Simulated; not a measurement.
# Sb4As2S4, a composed functional: a self-consistent calculation at fixed positions

Program: an electronic-structure code (development build), plane waves with its own PAW datasets. The cell is strained, with displaced atoms. It was generated, and needn't be a real material.

## Input

Lengths are in Å, energies in eV and positions fractional. Keys for the starting density, mixing and convergence are left out.

```yaml
crystal:
  lattice:
    - [0.012861, 3.970106, 0.00778]
    - [5.419826, -1.967592, 0.065088]
    - [-0.18615, 1.962699, -11.353626]
  atoms:
    - { symbol: Sb, position: [0.927283, 0.678088, 0.797937] }
    - { symbol: Sb, position: [0.093862, 0.216338, 0.18621] }
    - { symbol: Sb, position: [0.813654, 0.157045, 0.598493] }
    - { symbol: Sb, position: [0.106297, 0.766179, 0.40778] }
    - { symbol: As, position: [0.366299, 0.750782, 0.969812] }
    - { symbol: As, position: [0.54275, 0.184533, 0.034576] }
    - { symbol: S, position: [0.354824, 0.212715, 0.768326] }
    - { symbol: S, position: [0.86838, 0.900177, 0.237083] }
    - { symbol: S, position: [0.497633, 0.709458, 0.611631] }
    - { symbol: S, position: [0.428504, 0.205518, 0.381036] }
kpoints:
  mp_grid: { grid: [5, 4, 2], shift: [0.5, 0.0, 0.0] }
magnetization:
  spin_polarized: false
scf:
  occupations: { method: fermi_dirac, width: 0.072 }
  lower_state_search: "off"
hamiltonian:
  pseudopotentials: { kind: paw }
  xc: { exchange: { rpbe: 0.64, b88: 0.36 }, correlation: pbe }
basis:
  ecutwfc: 420
```

## Result

- Free energy: -39332.7169 eV per cell, -3933.2717 eV per atom (its zero depends on the PAW datasets)
- Energy extrapolated to zero smearing: -39332.6968 eV per cell
- Valence electrons: 114
- k-points at the start of the run: 22
- Spin: not polarised

Electrons near each atom are the smooth valence density's integral over a sphere (radii in Å: Sb 1.40, As 1.40, S 1.32). The spheres may overlap, only waves up to 11 Å⁻¹ are summed, and the values aren't ionic charges.

| Atom | Electrons |
|---|---|
| Sb 1 | 12.90 |
| Sb 2 | 13.99 |
| Sb 3 | 12.93 |
| Sb 4 | 12.92 |
| As 5 | 13.90 |
| As 6 | 14.15 |
| S 7 | 5.20 |
| S 8 | 6.17 |
| S 9 | 5.25 |
| S 10 | 5.29 |

Long-wave Fourier components of the smooth valence density, as its integral over the cell times exp(-iG·r), in electrons:

| h k l | d, Å | Re | Im |
|---|---|---|---|
| 0 0 1 | 11.354 | 7.30 | 0.31 |
| 0 0 2 | 5.677 | 6.00 | -2.55 |
| 0 1 0 | 5.424 | 15.4 | 0.24 |
| 0 1 -1 | 4.952 | 10.9 | 6.87 |
| 0 1 1 | 4.839 | -13.9 | -11.6 |
| 0 1 -2 | 3.981 | 36.4 | 12.5 |
| 0 1 2 | 3.865 | -26.2 | -5.48 |
| 0 0 3 | 3.785 | 7.35 | -3.32 |
| 1 0 0 | 3.695 | 4.92 | -5.33 |
| 1 0 1 | 3.678 | -28.9 | -12.4 |
| 1 -1 1 | 3.675 | -1.36 | -9.65 |
| 1 -1 0 | 3.668 | -12.2 | -6.45 |
| 1 0 -1 | 3.369 | -5.01 | -2.74 |
| 1 -1 2 | 3.348 | -1.30 | -1.46 |

This state isn't known to be the ground state.
